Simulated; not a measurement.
# Zr2Ir4, PBE: a self-consistent calculation at fixed positions

Program: an electronic-structure code (development build), plane waves with its own PAW datasets. The cell is a known structure type with other elements put in, then strained and with its atoms displaced. It was generated, and needn't be a real material.

## Input

Lengths are in Å, energies in eV and positions fractional. Keys for the starting density, mixing and convergence are left out.

```yaml
crystal:
  lattice:
    - [0.234611, 3.858382, 3.978697]
    - [3.974515, 0.160291, 4.053016]
    - [3.929121, 3.887308, 0.205686]
  atoms:
    - { symbol: Zr, position: [0.019152, 0.976981, 0.994072] }
    - { symbol: Zr, position: [0.269827, 0.261305, 0.230004] }
    - { symbol: Ir, position: [0.595351, 0.657361, 0.623452] }
    - { symbol: Ir, position: [0.128056, 0.629264, 0.625513] }
    - { symbol: Ir, position: [0.586004, 0.650961, 0.115346] }
    - { symbol: Ir, position: [0.611018, 0.121716, 0.650021] }
kpoints:
  mp_grid: { grid: [4, 4, 4], shift: [0.0, 0.0, 0.5] }
magnetization:
  spin_polarized: false
scf:
  occupations: { method: fermi_dirac }
  lower_state_search: "off"
hamiltonian:
  pseudopotentials: { kind: paw }
  xc: pbe
basis:
  ecutwfc: 420
```

## Result

- Free energy: -56111.7643 eV per cell, -9351.9607 eV per atom (its zero depends on the PAW datasets)
- Energy extrapolated to zero smearing: -56111.6512 eV per cell
- Valence electrons: 92
- k-points at the start of the run: 32
- Spin: not polarised

Electrons near each atom are the smooth valence density's integral over a sphere (radii in Å: Zr 1.40, Ir 1.40). The spheres may overlap, only waves up to 11 Å⁻¹ are summed, and the values aren't ionic charges.

| Atom | Electrons |
|---|---|
| Zr 1 | 9.86 |
| Zr 2 | 9.82 |
| Ir 3 | 15.92 |
| Ir 4 | 16.01 |
| Ir 5 | 16.04 |
| Ir 6 | 15.99 |

Long-wave Fourier components of the smooth valence density, as its integral over the cell times exp(-iG·r), in electrons:

| h k l | d, Å | Re | Im |
|---|---|---|---|
| 1 1 1 | 4.671 | -9.22 | -10.3 |
| 0 1 0 | 4.417 | -6.77 | 15.0 |
| 0 0 1 | 4.355 | -7.11 | 12.4 |
| 1 0 0 | 4.308 | -15.7 | 3.83 |
| 1 1 0 | 3.904 | 0.19 | 1.63 |
| 0 1 1 | 3.824 | 0.08 | 1.00 |
| 1 0 1 | 3.788 | -1.86 | -0.95 |
| 1 2 1 | 2.834 | 10.8 | 1.73 |
| 2 1 1 | 2.762 | 9.80 | 1.42 |
| 1 1 2 | 2.758 | 10.4 | -3.40 |
| 0 1 -1 | 2.677 | 9.99 | -2.11 |
| 1 0 -1 | 2.640 | 9.29 | 0.12 |
| 1 -1 0 | 2.629 | 8.15 | 4.45 |
| 2 2 1 | 2.424 | 12.7 | -16.4 |

This state isn't known to be the ground state.
